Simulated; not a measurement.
# C4Hf4, r2SCAN: a self-consistent calculation at fixed positions

Program: an electronic-structure code (development build), plane waves with its own PAW datasets. The cell is strained, with displaced atoms. It was generated, and needn't be a real material.

## Input

Lengths are in Å, energies in eV and positions fractional. Keys for the starting density, mixing and convergence are left out.

```yaml
crystal:
  lattice:
    - [-4.566425, 2.265637, 2.324723]
    - [2.263367, -2.355919, 4.700036]
    - [2.311686, 2.349803, -0.027218]
  atoms:
    - { symbol: C, position: [0.997545, 0.981922, 0.032292] }
    - { symbol: C, position: [0.017486, 0.485545, 0.506054] }
    - { symbol: C, position: [0.516492, 0.744529, 0.296866] }
    - { symbol: C, position: [0.520208, 0.326465, 0.759192] }
    - { symbol: Hf, position: [0.261524, 0.353537, 0.100227] }
    - { symbol: Hf, position: [0.219684, 0.848124, 0.606278] }
    - { symbol: Hf, position: [0.754563, 0.109954, 0.354269] }
    - { symbol: Hf, position: [0.765985, 0.645381, 0.826839] }
kpoints:
  mp_grid: { grid: [4, 3, 6], shift: [0.5, 0.5, 0.5] }
magnetization:
  spin_polarized: false
scf:
  occupations: { method: fermi_dirac }
  lower_state_search: "off"
hamiltonian:
  pseudopotentials: { kind: paw }
  xc: r2scan
basis:
  ecutwfc: 500
```

## Result

- Free energy: -63944.7295 eV per cell, -7993.0912 eV per atom (its zero depends on the PAW datasets)
- Energy extrapolated to zero smearing: -63944.7178 eV per cell
- Valence electrons: 120
- k-points at the start of the run: 36
- Spin: not polarised

Electrons near each atom are the smooth valence density's integral over a sphere (radii in Å: C 1.06, Hf 1.40). The spheres may overlap, only waves up to 11 Å⁻¹ are summed, and the values aren't ionic charges.

| Atom | Electrons |
|---|---|
| C 1 | 4.12 |
| C 2 | 3.95 |
| C 3 | 3.95 |
| C 4 | 3.96 |
| Hf 5 | 24.36 |
| Hf 6 | 24.32 |
| Hf 7 | 24.21 |
| Hf 8 | 24.65 |

Long-wave Fourier components of the smooth valence density, as its integral over the cell times exp(-iG·r), in electrons:

| h k l | d, Å | Re | Im |
|---|---|---|---|
| 0 1 0 | 5.647 | 1.19 | 4.49 |
| 1 0 0 | 5.297 | 5.53 | 0.83 |
| 1 -1 0 | 4.218 | 6.97 | -1.09 |
| 1 1 0 | 3.586 | 0.84 | 9.07 |
| 0 0 1 | 3.151 | -2.86 | 1.93 |
| 1 0 -1 | 3.143 | -1.30 | -6.50 |
| 0 1 -1 | 2.836 | 8.36 | -0.23 |
| 0 2 0 | 2.824 | -10.2 | 2.05 |
| 1 -1 -1 | 2.778 | -0.99 | -1.44 |
| 1 1 -1 | 2.715 | -53.8 | 7.06 |
| 1 -2 0 | 2.678 | -54.8 | 8.91 |
| 0 1 1 | 2.674 | -54.0 | -17.3 |
| 2 0 0 | 2.648 | -53.7 | -0.92 |
| 2 -1 0 | 2.562 | -7.12 | -3.70 |

This state isn't known to be the ground state.
